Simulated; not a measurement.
# SeEu, ωPBEh: a self-consistent calculation at fixed positions

Program: an electronic-structure code (development build), plane waves with its own PAW datasets. The cell is strained, with displaced atoms. It was generated, and needn't be a real material.

## Input

Lengths are in Å, energies in eV and positions fractional. Keys for the starting density, mixing and convergence are left out.

```yaml
crystal:
  lattice:
    - [-0.006437, 3.003433, 2.99745]
    - [3.036133, -0.015604, 3.006617]
    - [3.034828, 3.011295, -0.014299]
  atoms:
    - { symbol: Se, position: [0.487814, 0.516002, 0.542556] }
    - { symbol: Eu, position: [0.017977, 0.000563, 0.007518], spin: 7.0 }
kpoints:
  mp_grid: { grid: [3, 3, 3], shift: [0, 0, 0] }
magnetization:
  spin_polarized: true
scf:
  occupations: { method: fermi_dirac }
hamiltonian:
  pseudopotentials: { kind: paw }
  xc: wpbeh
basis:
  ecutwfc: 420
```

## Result

The hybrid ran on the mesh above. Its free energy and density were then corrected to a 5×5×5 mesh, by adding the change that a PBE run showed between the two meshes.

- Free energy: -14236.8824 eV per cell, -7118.4412 eV per atom (its zero depends on the PAW datasets)
- Valence electrons: 33
- k-points at the start of the run: 14
- Spin: collinear
- Total spin moment of the cell: about 7.0 μB

Electrons near each atom are the smooth valence density's integral over a sphere (radii in Å: Se 1.40, Eu 1.40). The spheres may overlap, only waves up to 11 Å⁻¹ are summed, and the values aren't ionic charges. The spin moments are the program's own, from other spheres that don't overlap.

| Atom | Electrons | Spin moment, μB |
|---|---|---|
| Se 1 | 15.20 | -0.05 |
| Eu 2 | 14.89 | 6.87 |

Long-wave Fourier components of the smooth valence density, as its integral over the cell times exp(-iG·r), in electrons:

| h k l | d, Å | Re | Im |
|---|---|---|---|
| 0 1 0 | 3.498 | -0.91 | 1.17 |
| 0 0 1 | 3.496 | -0.56 | 2.66 |
| 1 0 0 | 3.484 | -1.01 | -2.17 |
| 1 1 1 | 3.474 | -0.61 | 1.65 |
| 0 1 1 | 3.039 | 20.3 | -4.51 |
| 1 0 1 | 3.015 | 20.6 | -3.67 |
| 1 1 0 | 3.009 | 20.8 | -1.40 |
| 1 -1 0 | 2.143 | 14.9 | 0.72 |
| 1 0 -1 | 2.140 | 14.5 | 2.35 |
| 0 1 -1 | 2.138 | 14.9 | 1.67 |
| 1 1 2 | 2.138 | 13.6 | -5.79 |
| 1 2 1 | 2.136 | 14.3 | -4.27 |
| 2 1 1 | 2.122 | 14.4 | -3.57 |
| 0 2 1 | 1.831 | -1.03 | 2.89 |

This state isn't known to be the ground state.
